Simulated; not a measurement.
# Lu2C2Cu2S6Cs2Y2Cd2Ga6, LDA +U: a self-consistent calculation at fixed positions

Program: an electronic-structure code (development build), plane waves with its own PAW datasets. The cell is a stack of two films. It was generated, and needn't be a real material.

## Input

Lengths are in Å, energies in eV and positions fractional. Keys for the starting density, mixing and convergence are left out.

```yaml
crystal:
  lattice:
    - [3.81552, 0.011568, -0.032819]
    - [-0.029932, -10.093969, -0.026452]
    - [-0.124221, 0.038696, 14.674]
  atoms:
    - { symbol: Lu, position: [0.165983, 0.432218, 0.147859] }
    - { symbol: Lu, position: [0.130186, 0.929552, 0.126328] }
    - { symbol: C, position: [0.168389, 0.181226, 0.336638] }
    - { symbol: C, position: [0.652398, 0.720093, 0.332969] }
    - { symbol: Cu, position: [0.672332, 0.198729, 0.164254] }
    - { symbol: Cu, position: [0.734458, 0.705489, 0.120005] }
    - { symbol: S, position: [0.634677, 0.399207, 0.238711] }
    - { symbol: S, position: [0.678325, 0.870678, 0.034467] }
    - { symbol: S, position: [0.736661, 0.51587, 0.042955] }
    - { symbol: S, position: [0.633786, 0.010797, 0.24067] }
    - { symbol: S, position: [0.17481, 0.198641, 0.103] }
    - { symbol: S, position: [0.142, 0.711473, 0.199182] }
    - { symbol: Cs, position: [0.144891, 0.762469, 0.501119] }
    - { symbol: Cs, position: [0.691434, 0.273287, 0.480171] }
    - { symbol: "Y", position: [0.716783, 0.988856, 0.796486] }
    - { symbol: "Y", position: [0.63266, 0.52139, 0.769536] }
    - { symbol: Cd, position: [0.225964, 0.778007, 0.830235] }
    - { symbol: Cd, position: [0.226469, 0.280454, 0.723311] }
    - { symbol: Ga, position: [0.197107, 0.005619, 0.908593] }
    - { symbol: Ga, position: [0.19128, 0.479567, 0.629593] }
    - { symbol: Ga, position: [0.178574, 0.105065, 0.634511] }
    - { symbol: Ga, position: [0.161451, 0.561087, 0.911317] }
    - { symbol: Ga, position: [0.67821, 0.772527, 0.701599] }
    - { symbol: Ga, position: [0.662045, 0.253332, 0.84888] }
kpoints:
  mp_grid: { grid: [5, 2, 2], shift: [0.5, 0.0, 0.0] }
magnetization:
  spin_polarized: false
scf:
  occupations: { method: fermi_dirac }
  lower_state_search: "off"
hamiltonian:
  pseudopotentials: { kind: paw }
  xc: lda
  hubbard: { projectors: atomic, sites: [{ species: Cu, l: d, u_eff: 3.95 }] }
basis:
  ecutwfc: 420
```

## Result

- Free energy: -104768.5044 eV per cell, -4365.3543 eV per atom (its zero depends on the PAW datasets)
- Energy extrapolated to zero smearing: -104768.1824 eV per cell
- Valence electrons: 290
- k-points at the start of the run: 12
- Spin: not polarised

Electrons near each atom are the smooth valence density's integral over a sphere (radii in Å: Lu 1.40, C 1.06, Cu 1.40, S 1.32, Cs 1.40, Y 1.40, Cd 1.40, Ga 1.40). The spheres may overlap, only waves up to 11 Å⁻¹ are summed, and the values aren't ionic charges.

| Atom | Electrons |
|---|---|
| Lu 1 | 23.45 |
| Lu 2 | 23.37 |
| C 3 | 2.93 |
| C 4 | 2.94 |
| Cu 5 | 19.32 |
| Cu 6 | 19.53 |
| S 7 | 5.57 |
| S 8 | 5.67 |
| S 9 | 5.45 |
| S 10 | 5.24 |
| S 11 | 5.67 |
| S 12 | 5.66 |
| Cs 13 | 6.66 |
| Cs 14 | 6.70 |
| Y 15 | 9.28 |
| Y 16 | 9.09 |
| Cd 17 | 19.09 |
| Cd 18 | 19.21 |
| Ga 19 | 12.11 |
| Ga 20 | 12.03 |
| Ga 21 | 12.07 |
| Ga 22 | 11.94 |
| Ga 23 | 12.09 |
| Ga 24 | 11.95 |

Eigenvalues of the Hubbard occupation matrices (for one spin):

- Cu 5 3d: 0.95 0.98 0.98 0.99 0.99
- Cu 6 3d: 0.96 0.98 0.98 0.99 0.99

Long-wave Fourier components of the smooth valence density, as its integral over the cell times exp(-iG·r), in electrons:

| h k l | d, Å | Re | Im |
|---|---|---|---|
| 0 0 1 | 14.672 | 71.1 | 14.9 |
| 0 1 0 | 10.094 | 0.39 | -1.10 |
| 0 1 -1 | 8.337 | 8.45 | 18.5 |
| 0 1 1 | 8.295 | 4.68 | 17.1 |
| 0 0 2 | 7.336 | -57.8 | -66.2 |
| 0 1 -2 | 5.949 | 13.7 | 6.76 |
| 0 1 2 | 5.919 | -9.63 | 24.2 |
| 0 2 0 | 5.047 | -19.8 | 13.2 |
| 0 0 3 | 4.891 | -72.5 | -33.2 |
| 0 2 -1 | 4.780 | 11.2 | 17.2 |
| 0 2 1 | 4.765 | 19.6 | 0.16 |
| 0 1 -3 | 4.410 | -15.5 | -4.00 |
| 0 1 3 | 4.392 | 4.79 | -4.51 |
| 0 2 -2 | 4.168 | 9.89 | -3.63 |

This state isn't known to be the ground state.
